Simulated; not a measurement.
# Y8F8S8, PBEsol: a self-consistent calculation at fixed positions

Program: an electronic-structure code (development build), plane waves with its own PAW datasets. The cell is a slab in vacuum. It was generated, and needn't be a real material.

## Input

Lengths are in Å, energies in eV and positions fractional. Keys for the starting density, mixing and convergence are left out.

```yaml
crystal:
  lattice:
    - [4.24412, 0.0, 0.0]
    - [-1.256265, 16.758895, 0.0]
    - [0.0, 0.0, 22.83721767]
  atoms:
    - { symbol: "Y", position: [0.46673, 0.02323, 0.46336249] }
    - { symbol: "Y", position: [0.811795, 0.031979, 0.62227135] }
    - { symbol: "Y", position: [0.296832, 0.525017, 0.47456809] }
    - { symbol: "Y", position: [0.876034, 0.523428, 0.61575989] }
    - { symbol: F, position: [0.467028, 0.256427, 0.47483346] }
    - { symbol: F, position: [0.843451, 0.271728, 0.6040229] }
    - { symbol: F, position: [0.380149, 0.763111, 0.4741225] }
    - { symbol: F, position: [0.909609, 0.766943, 0.62780054] }
    - { symbol: "Y", position: [0.882795, 0.238533, 0.43694238] }
    - { symbol: "Y", position: [0.430325, 0.283933, 0.56566379] }
    - { symbol: "Y", position: [0.313578, 0.769345, 0.37219946] }
    - { symbol: "Y", position: [0.902586, 0.777266, 0.53124166] }
    - { symbol: F, position: [0.838457, 0.749908, 0.42266853] }
    - { symbol: F, position: [0.331168, 0.775569, 0.57582705] }
    - { symbol: F, position: [0.506255, 0.26266, 0.37986877] }
    - { symbol: F, position: [0.872166, 0.252992, 0.52893915] }
    - { symbol: S, position: [0.915514, 0.088923, 0.40705265] }
    - { symbol: S, position: [0.367895, 0.092257, 0.58332275] }
    - { symbol: S, position: [0.419941, 0.58619, 0.37758012] }
    - { symbol: S, position: [0.890289, 0.600732, 0.52027569] }
    - { symbol: S, position: [0.86495, 0.428203, 0.42031255] }
    - { symbol: S, position: [0.336442, 0.415695, 0.57731101] }
    - { symbol: S, position: [0.419664, 0.916209, 0.37550007] }
    - { symbol: S, position: [0.905699, 0.927806, 0.52329971] }
kpoints:
  mp_grid: { grid: [4, 1, 1], shift: [0.0, 0.5, 0.0] }
magnetization:
  spin_polarized: false
scf:
  occupations: { method: fermi_dirac }
  lower_state_search: "off"
hamiltonian:
  pseudopotentials: { kind: paw }
  xc: pbesol
efield:
  axis: 3
  dipole_correction: true
  amplitude: 0.148
basis:
  ecutwfc: 420
```

## Result

- Free energy: -43869.5264 eV per cell, -1827.8969 eV per atom (its zero depends on the PAW datasets)
- Energy extrapolated to zero smearing: -43869.3404 eV per cell
- Valence electrons: 192
- k-points at the start of the run: 3
- Spin: not polarised

Electrons near each atom are the smooth valence density's integral over a sphere (radii in Å: Y 1.40, F 0.96, S 1.32). The spheres may overlap, only waves up to 11 Å⁻¹ are summed, and the values aren't ionic charges.

| Atom | Electrons |
|---|---|
| Y 1 | 8.82 |
| Y 2 | 8.89 |
| Y 3 | 8.99 |
| Y 4 | 8.76 |
| F 5 | 6.81 |
| F 6 | 6.79 |
| F 7 | 6.68 |
| F 8 | 6.64 |
| Y 9 | 9.10 |
| Y 10 | 9.30 |
| Y 11 | 8.77 |
| Y 12 | 8.89 |
| F 13 | 6.67 |
| F 14 | 6.70 |
| F 15 | 6.68 |
| F 16 | 6.84 |
| S 17 | 5.36 |
| S 18 | 5.44 |
| S 19 | 5.13 |
| S 20 | 5.44 |
| S 21 | 5.08 |
| S 22 | 5.46 |
| S 23 | 5.28 |
| S 24 | 5.31 |

Long-wave Fourier components of the smooth valence density, as its integral over the cell times exp(-iG·r), in electrons:

| h k l | d, Å | Re | Im |
|---|---|---|---|
| 0 0 1 | 22.837 | -164 | 1.09 |
| 0 1 0 | 16.759 | 2.15 | -0.24 |
| 0 1 1 | 13.511 | 3.53 | 0.62 |
| 0 1 -1 | 13.511 | -5.74 | 3.45 |
| 0 0 2 | 11.419 | 95.9 | -2.23 |
| 0 1 2 | 9.436 | -7.24 | -2.76 |
| 0 1 -2 | 9.436 | 4.95 | -7.80 |
| 0 2 0 | 8.379 | -33.1 | 2.79 |
| 0 2 1 | 7.867 | 29.3 | 3.47 |
| 0 2 -1 | 7.867 | 30.2 | -8.70 |
| 0 0 3 | 7.612 | -21.4 | 2.81 |
| 0 1 3 | 6.931 | 6.46 | 2.69 |
| 0 1 -3 | 6.931 | -0.91 | 8.61 |
| 0 2 2 | 6.756 | -18.0 | -4.74 |

This state isn't known to be the ground state.
